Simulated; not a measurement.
# Ga3LaPd2, ωPBEh: a self-consistent calculation at fixed positions

Program: an electronic-structure code (development build), plane waves with its own PAW datasets. The cell is strained, with displaced atoms. It was generated, and needn't be a real material.

## Input

Lengths are in Å, energies in eV and positions fractional. Keys for the starting density, mixing and convergence are left out.

```yaml
crystal:
  lattice:
    - [5.504843, -0.013308, 0.077189]
    - [-2.763947, 4.688985, -0.015835]
    - [0.060627, 0.020642, 4.301926]
  atoms:
    - { symbol: Ga, position: [0.4603, 0.968851, 0.505021] }
    - { symbol: Ga, position: [0.502608, 0.486088, 0.490004] }
    - { symbol: Ga, position: [0.003032, 0.504102, 0.49424] }
    - { symbol: La, position: [0.999006, 0.976626, 0.984827] }
    - { symbol: Pd, position: [0.312503, 0.630809, 0.998948] }
    - { symbol: Pd, position: [0.65228, 0.331047, 0.008478] }
kpoints:
  mp_grid: { grid: [2, 2, 3], shift: [0, 0, 0] }
magnetization:
  spin_polarized: false
scf:
  occupations: { method: fermi_dirac, width: 0.0134 }
hamiltonian:
  pseudopotentials: { kind: paw }
  xc: wpbeh
basis:
  ecutwfc: 420
```

## Result

The hybrid ran on the mesh above. Its free energy and density were then corrected to a 4×4×4 mesh, by adding the change that a PBE run showed between the two meshes.

- Free energy: -31551.5722 eV per cell, -5258.5954 eV per atom (its zero depends on the PAW datasets)
- Valence electrons: 86
- k-points at the start of the run: 8
- Spin: not polarised

Electrons near each atom are the smooth valence density's integral over a sphere (radii in Å: Ga 1.40, La 1.40, Pd 1.40). The spheres may overlap, only waves up to 11 Å⁻¹ are summed, and the values aren't ionic charges.

| Atom | Electrons |
|---|---|
| Ga 1 | 12.13 |
| Ga 2 | 12.16 |
| Ga 3 | 12.16 |
| La 4 | 8.12 |
| Pd 5 | 17.51 |
| Pd 6 | 17.47 |

Long-wave Fourier components of the smooth valence density, as its integral over the cell times exp(-iG·r), in electrons:

| h k l | d, Å | Re | Im |
|---|---|---|---|
| 1 -1 0 | 4.755 | -16.9 | -2.70 |
| 1 0 0 | 4.734 | -18.1 | -4.32 |
| 0 1 0 | 4.682 | -21.8 | 0.38 |
| 0 0 1 | 4.301 | 3.33 | -0.79 |
| 1 0 1 | 3.230 | 2.38 | 1.80 |
| 1 -1 1 | 3.221 | 2.69 | 1.17 |
| 0 1 1 | 3.183 | -1.34 | -0.44 |
| 1 -1 -1 | 3.159 | 3.91 | 0.94 |
| 0 1 -1 | 3.152 | 0.23 | -4.21 |
| 1 0 -1 | 3.138 | 0.91 | 0.34 |
| 2 -1 0 | 2.752 | 15.8 | 5.49 |
| 1 -2 0 | 2.721 | 15.6 | -0.49 |
| 1 1 0 | 2.709 | 16.0 | 2.64 |
| 2 -2 0 | 2.377 | 13.7 | -1.14 |

This state isn't known to be the ground state.
